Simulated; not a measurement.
# PbTiO3, a composed functional: a self-consistent calculation at fixed positions

Program: an electronic-structure code (development build), plane waves with its own PAW datasets. The cell matches entry 2107532 of the Crystallography Open Database, at 1.046 times its volume per atom.

## Input

Lengths are in Å, energies in eV and positions fractional. Keys for the starting density, mixing and convergence are left out.

```yaml
crystal:
  lattice:
    - [4.027559, 0.0, 0.0]
    - [0.0, 4.027559, 0.0]
    - [0.0, 0.0, 4.027559]
  atoms:
    - { symbol: Pb, position: [0.0, 0.0, 0.0] }
    - { symbol: Ti, position: [0.5, 0.5, 0.5] }
    - { symbol: O, position: [0.0, 0.5, 0.5] }
    - { symbol: O, position: [0.5, 0.0, 0.5] }
    - { symbol: O, position: [0.5, 0.5, 0.0] }
kpoints:
  mp_grid: { grid: [5, 5, 5], shift: [0.0, 0.0, 0.0] }
magnetization:
  spin_polarized: false
scf:
  occupations: { method: fermi_dirac, width: 0.0436 }
  lower_state_search: "off"
hamiltonian:
  pseudopotentials: { kind: paw }
  xc: { exchange: { b88: 0.66, rpbe: 0.34 }, correlation: lyp }
basis:
  ecutwfc: 420
```

## Result

- Free energy: -16143.4552 eV per cell, -3228.6910 eV per atom (its zero depends on the PAW datasets)
- Energy extrapolated to zero smearing: -16143.4552 eV per cell
- Valence electrons: 44
- k-points at the start of the run: 10
- Spin: not polarised

Electrons near each atom are the smooth valence density's integral over a sphere (radii in Å: Pb 1.40, Ti 1.40, O 0.95). The spheres may overlap, only waves up to 11 Å⁻¹ are summed, and the values aren't ionic charges.

| Atom | Electrons |
|---|---|
| Pb 1 | 11.76 |
| Ti 2 | 11.53 |
| O 3 | 5.67 |
| O 4 | 5.67 |
| O 5 | 5.67 |

Long-wave Fourier components of the smooth valence density, as its integral over the cell times exp(-iG·r), in electrons:

| h k l | d, Å | Re | Im |
|---|---|---|---|
| 0 0 1 | 4.028 | -4.38 | 0.00 |
| 0 1 0 | 4.028 | -4.38 | 0.00 |
| 1 0 0 | 4.028 | -4.38 | 0.00 |
| 0 1 1 | 2.848 | 9.52 | 0.00 |
| 0 1 -1 | 2.848 | 9.52 | 0.00 |
| 1 0 1 | 2.848 | 9.52 | 0.00 |
| 1 0 -1 | 2.848 | 9.52 | 0.00 |
| 1 1 0 | 2.848 | 9.52 | 0.00 |
| 1 -1 0 | 2.848 | 9.52 | 0.00 |
| 1 1 1 | 2.325 | 10.8 | 0.00 |
| 1 1 -1 | 2.325 | 10.8 | 0.00 |
| 1 -1 1 | 2.325 | 10.8 | 0.00 |
| 1 -1 -1 | 2.325 | 10.8 | 0.00 |
| 0 0 2 | 2.014 | 18.4 | 0.00 |

This state isn't known to be the ground state.
